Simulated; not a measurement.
# ThB6, a composed functional: a self-consistent calculation at fixed positions

Program: an electronic-structure code (development build), plane waves with its own PAW datasets. The cell is strained, with displaced atoms. It was generated, and needn't be a real material.

## Input

Lengths are in Å, energies in eV and positions fractional. Keys for the starting density, mixing and convergence are left out.

```yaml
crystal:
  lattice:
    - [4.047636, -0.14437, -0.029494]
    - [-0.14437, 4.232258, -0.043309]
    - [-0.029494, -0.043309, 4.078142]
  atoms:
    - { symbol: Th, position: [0.507925, 0.505415, 0.500119] }
    - { symbol: B, position: [0.291644, 0.996227, 0.003048] }
    - { symbol: B, position: [0.003198, 0.297806, 0.00487] }
    - { symbol: B, position: [0.709638, 0.0015, 0.007523] }
    - { symbol: B, position: [0.008014, 0.707398, 0.004818] }
    - { symbol: B, position: [0.000567, 0.995764, 0.298168] }
    - { symbol: B, position: [0.000182, 0.003987, 0.706791] }
kpoints:
  mp_grid: { grid: [5, 4, 5], shift: [0.0, 0.5, 0.5] }
magnetization:
  spin_polarized: false
scf:
  occupations: { method: fermi_dirac }
  lower_state_search: "off"
hamiltonian:
  pseudopotentials: { kind: paw }
  xc: { exchange: rpbe, correlation: lda }
basis:
  ecutwfc: 420
```

## Result

- Free energy: -14325.8607 eV per cell, -2046.5515 eV per atom (its zero depends on the PAW datasets)
- Energy extrapolated to zero smearing: -14325.8237 eV per cell
- Valence electrons: 30
- k-points at the start of the run: 50
- Spin: not polarised

Electrons near each atom are the smooth valence density's integral over a sphere (radii in Å: Th 1.40, B 1.15). The spheres may overlap, only waves up to 11 Å⁻¹ are summed, and the values aren't ionic charges.

| Atom | Electrons |
|---|---|
| Th 1 | 8.59 |
| B 2 | 3.83 |
| B 3 | 3.65 |
| B 4 | 3.79 |
| B 5 | 3.72 |
| B 6 | 3.82 |
| B 7 | 3.77 |

Long-wave Fourier components of the smooth valence density, as its integral over the cell times exp(-iG·r), in electrons:

| h k l | d, Å | Re | Im |
|---|---|---|---|
| 0 1 0 | 4.224 | 0.70 | 0.28 |
| 0 0 1 | 4.077 | 0.74 | -0.24 |
| 1 0 0 | 4.040 | 0.86 | 0.16 |
| 1 -1 0 | 3.027 | 5.25 | -0.05 |
| 0 1 -1 | 2.966 | 4.94 | -0.03 |
| 0 1 1 | 2.902 | 4.84 | -0.15 |
| 1 0 -1 | 2.892 | 4.74 | -0.23 |
| 1 0 1 | 2.848 | 4.63 | -0.32 |
| 1 1 0 | 2.823 | 4.63 | -0.25 |
| 1 -1 1 | 2.435 | -4.21 | 0.09 |
| 1 -1 -1 | 2.426 | -4.11 | 0.00 |
| 1 1 -1 | 2.349 | -3.64 | 0.16 |
| 1 1 1 | 2.294 | -3.19 | 0.21 |
| 0 2 0 | 2.112 | 3.10 | -0.02 |

This state isn't known to be the ground state.
